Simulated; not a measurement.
# Si4Tm4Cu4, PBE: a self-consistent calculation at fixed positions

Program: an electronic-structure code (development build), plane waves with its own PAW datasets. The cell matches entry 1542220 of the Crystallography Open Database, at 0.961 times its volume per atom.

## Input

Lengths are in Å, energies in eV and positions fractional. Keys for the starting density, mixing and convergence are left out.

```yaml
crystal:
  lattice:
    - [8.15765299, 0.0, 0.0]
    - [-2.03941325, 3.53236833, 0.0]
    - [0.0, 0.0, 7.07628051]
  atoms:
    - { symbol: Si, position: [0.16665, 0.6667, 0.75] }
    - { symbol: Si, position: [0.66665, 0.6667, 0.75] }
    - { symbol: Si, position: [0.3333, 0.3333, 0.25] }
    - { symbol: Si, position: [0.8333, 0.3333, 0.25] }
    - { symbol: Tm, position: [0.0, 0.0, 0.0] }
    - { symbol: Tm, position: [0.5, 0.0, 0.0] }
    - { symbol: Tm, position: [0.0, 0.0, 0.5] }
    - { symbol: Tm, position: [0.5, 0.0, 0.5] }
    - { symbol: Cu, position: [0.16665, 0.6667, 0.25] }
    - { symbol: Cu, position: [0.66665, 0.6667, 0.25] }
    - { symbol: Cu, position: [0.3333, 0.3333, 0.75] }
    - { symbol: Cu, position: [0.8333, 0.3333, 0.75] }
kpoints:
  mp_grid: { grid: [3, 5, 3], shift: [0.5, 0.5, 0.5] }
magnetization:
  spin_polarized: true
scf:
  occupations: { method: fermi_dirac }
hamiltonian:
  pseudopotentials: { kind: paw }
  xc: pbe
basis:
  ecutwfc: 420
```

## Result

- Free energy: -80696.7921 eV per cell, -6724.7327 eV per atom (its zero depends on the PAW datasets)
- Energy extrapolated to zero smearing: -80696.3551 eV per cell
- Valence electrons: 184
- k-points at the start of the run: 16
- Spin: collinear
- Total spin moment of the cell: about 6.1 μB

Electrons near each atom are the smooth valence density's integral over a sphere (radii in Å: Si 1.40, Tm 1.40, Cu 1.40). The spheres may overlap, only waves up to 11 Å⁻¹ are summed, and the values aren't ionic charges. The spin moments are the program's own, from other spheres that don't overlap.

| Atom | Electrons | Spin moment, μB |
|---|---|---|
| Si 1 | 3.57 | 0.01 |
| Si 2 | 3.57 | 0.01 |
| Si 3 | 3.57 | 0.01 |
| Si 4 | 3.57 | 0.01 |
| Tm 5 | 20.95 | 1.49 |
| Tm 6 | 20.95 | 1.49 |
| Tm 7 | 20.95 | 1.49 |
| Tm 8 | 20.95 | 1.49 |
| Cu 9 | 18.91 | 0.01 |
| Cu 10 | 18.91 | 0.01 |
| Cu 11 | 18.91 | 0.01 |
| Cu 12 | 18.91 | 0.01 |

Long-wave Fourier components of the smooth valence density, as its integral over the cell times exp(-iG·r), in electrons:

| h k l | d, Å | Re | Im |
|---|---|---|---|
| 0 0 2 | 3.538 | -0.22 | 0.00 |
| 0 1 0 | 3.532 | 34.1 | 0.00 |
| 2 -1 0 | 3.532 | 34.1 | -0.01 |
| 2 0 0 | 3.532 | 34.1 | -0.01 |
| 0 1 1 | 3.160 | 47.2 | 0.00 |
| 0 1 -1 | 3.160 | -47.2 | 0.00 |
| 2 -1 1 | 3.160 | 47.2 | 0.01 |
| 2 -1 -1 | 3.160 | -47.2 | -0.01 |
| 2 0 1 | 3.160 | -47.2 | -0.01 |
| 2 0 -1 | 3.160 | 47.2 | 0.01 |
| 0 1 2 | 2.500 | 83.3 | 0.00 |
| 0 1 -2 | 2.500 | 83.3 | 0.00 |
| 2 -1 2 | 2.500 | 83.3 | 0.01 |
| 2 -1 -2 | 2.500 | 83.3 | 0.01 |

This state isn't known to be the ground state. An open f shell has many self-consistent states, and a run often ends in a higher one.
